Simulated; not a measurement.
# Sr2Au2S2, PBE: a self-consistent calculation at fixed positions

Program: an electronic-structure code (development build), plane waves with its own PAW datasets. The cell is a known structure type with other elements put in, at an estimated volume. It was generated, and needn't be a real material.

## Input

Lengths are in Å, energies in eV and positions fractional. Keys for the starting density, mixing and convergence are left out.

```yaml
crystal:
  lattice:
    - [3.13597, 3.835056, 0.0]
    - [3.13597, -3.835056, 0.0]
    - [0.0, 0.0, -6.231317]
  atoms:
    - { symbol: Sr, position: [0.3753, 0.6247, 0.75] }
    - { symbol: Sr, position: [0.6247, 0.3753, 0.25] }
    - { symbol: Au, position: [0.0, 0.0, 0.0] }
    - { symbol: Au, position: [0.0, 0.0, 0.5] }
    - { symbol: S, position: [0.8, 0.2, 0.75] }
    - { symbol: S, position: [0.2, 0.8, 0.25] }
kpoints:
  mp_grid: { grid: [4, 4, 3], shift: [0.5, 0.5, 0.0] }
magnetization:
  spin_polarized: false
scf:
  occupations: { method: fermi_dirac }
  lower_state_search: "off"
hamiltonian:
  pseudopotentials: { kind: paw }
  xc: pbe
basis:
  ecutwfc: 420
```

## Result

- Free energy: -35194.9292 eV per cell, -5865.8215 eV per atom (its zero depends on the PAW datasets)
- Energy extrapolated to zero smearing: -35194.8662 eV per cell
- Valence electrons: 70
- k-points at the start of the run: 12
- Spin: not polarised

Electrons near each atom are the smooth valence density's integral over a sphere (radii in Å: Sr 1.40, Au 1.40, S 1.32). The spheres may overlap, only waves up to 11 Å⁻¹ are summed, and the values aren't ionic charges.

| Atom | Electrons |
|---|---|
| Sr 1 | 8.03 |
| Sr 2 | 8.03 |
| Au 3 | 18.22 |
| Au 4 | 18.22 |
| S 5 | 5.75 |
| S 6 | 5.75 |

Long-wave Fourier components of the smooth valence density, as its integral over the cell times exp(-iG·r), in electrons:

| h k l | d, Å | Re | Im |
|---|---|---|---|
| 0 1 0 | 4.855 | 24.0 | 0.00 |
| 1 0 0 | 4.855 | 24.0 | 0.00 |
| 1 -1 0 | 3.835 | 22.0 | 0.00 |
| 0 1 1 | 3.830 | -1.41 | 0.00 |
| 0 1 -1 | 3.830 | 1.41 | 0.00 |
| 1 0 1 | 3.830 | 1.41 | 0.00 |
| 1 0 -1 | 3.830 | -1.41 | 0.00 |
| 1 -1 1 | 3.266 | -13.4 | 0.00 |
| 1 -1 -1 | 3.266 | 13.4 | 0.00 |
| 1 1 0 | 3.136 | 39.3 | 0.00 |
| 0 0 2 | 3.116 | 8.82 | 0.00 |
| 0 1 2 | 2.622 | 24.8 | 0.00 |
| 0 1 -2 | 2.622 | 24.8 | 0.00 |
| 1 0 2 | 2.622 | 24.8 | 0.00 |

This state isn't known to be the ground state.
